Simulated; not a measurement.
# O6Rb2H6, PBE: a self-consistent calculation at fixed positions

Program: an electronic-structure code (development build), plane waves with its own PAW datasets. The cell is a known structure type with other elements put in, then strained and with its atoms displaced. It was generated, and needn't be a real material.

## Input

Lengths are in Å, energies in eV and positions fractional. Keys for the starting density, mixing and convergence are left out.

```yaml
crystal:
  lattice:
    - [6.919234, 0.002907, -0.051023]
    - [-3.457099, 5.885442, -0.001257]
    - [-0.029119, -0.01764, 3.758369]
  atoms:
    - { symbol: O, position: [0.392767, 0.311192, 0.245402] }
    - { symbol: O, position: [0.084562, 0.39048, 0.753205] }
    - { symbol: O, position: [0.690939, 0.087683, 0.251144] }
    - { symbol: O, position: [0.603782, 0.687829, 0.758504] }
    - { symbol: O, position: [0.918185, 0.606813, 0.250556] }
    - { symbol: O, position: [0.310604, 0.920059, 0.745671] }
    - { symbol: Rb, position: [0.335114, 0.66892, 0.246816] }
    - { symbol: Rb, position: [0.66807, 0.337151, 0.747108] }
    - { symbol: H, position: [0.274877, 0.142195, 0.249049] }
    - { symbol: H, position: [0.132316, 0.273216, 0.744671] }
    - { symbol: H, position: [0.859502, 0.134761, 0.252035] }
    - { symbol: H, position: [0.723632, 0.859399, 0.758268] }
    - { symbol: H, position: [0.871609, 0.72154, 0.247745] }
    - { symbol: H, position: [0.140674, 0.865767, 0.750206] }
kpoints:
  mp_grid: { grid: [3, 3, 5], shift: [0.0, 0.5, 0.5] }
magnetization:
  spin_polarized: false
scf:
  occupations: { method: fermi_dirac }
  lower_state_search: "off"
hamiltonian:
  pseudopotentials: { kind: paw }
  xc: pbe
basis:
  ecutwfc: 420
```

## Result

- Free energy: -10025.0209 eV per cell, -716.0729 eV per atom (its zero depends on the PAW datasets)
- Energy extrapolated to zero smearing: -10024.8002 eV per cell
- Valence electrons: 60
- k-points at the start of the run: 23
- Spin: not polarised

Electrons near each atom are the smooth valence density's integral over a sphere (radii in Å: O 0.95, Rb 1.40, H 0.66). The spheres may overlap, only waves up to 11 Å⁻¹ are summed, and the values aren't ionic charges.

| Atom | Electrons |
|---|---|
| O 1 | 5.58 |
| O 2 | 5.60 |
| O 3 | 5.57 |
| O 4 | 5.58 |
| O 5 | 5.63 |
| O 6 | 5.57 |
| Rb 7 | 7.58 |
| Rb 8 | 7.58 |
| H 9 | 0.93 |
| H 10 | 0.96 |
| H 11 | 0.89 |
| H 12 | 0.90 |
| H 13 | 1.01 |
| H 14 | 0.89 |

Long-wave Fourier components of the smooth valence density, as its integral over the cell times exp(-iG·r), in electrons:

| h k l | d, Å | Re | Im |
|---|---|---|---|
| 1 0 0 | 5.967 | -8.75 | -0.10 |
| 1 -1 0 | 5.963 | -8.60 | -0.11 |
| 0 1 0 | 5.887 | -8.85 | -0.20 |
| 0 0 1 | 3.758 | 0.35 | -0.02 |
| 2 -1 0 | 3.459 | -1.85 | -0.33 |
| 1 1 0 | 3.415 | -1.76 | -0.37 |
| 1 -2 0 | 3.413 | -2.28 | 0.01 |
| 1 0 -1 | 3.206 | -0.39 | 0.07 |
| 1 -1 -1 | 3.191 | 0.63 | 0.05 |
| 0 1 -1 | 3.181 | -0.21 | 0.17 |
| 1 -1 1 | 3.167 | 0.20 | 0.67 |
| 1 0 1 | 3.155 | 0.08 | -0.09 |
| 0 1 1 | 3.154 | -0.47 | 0.20 |
| 2 0 0 | 2.983 | -5.38 | 0.12 |

This state isn't known to be the ground state.
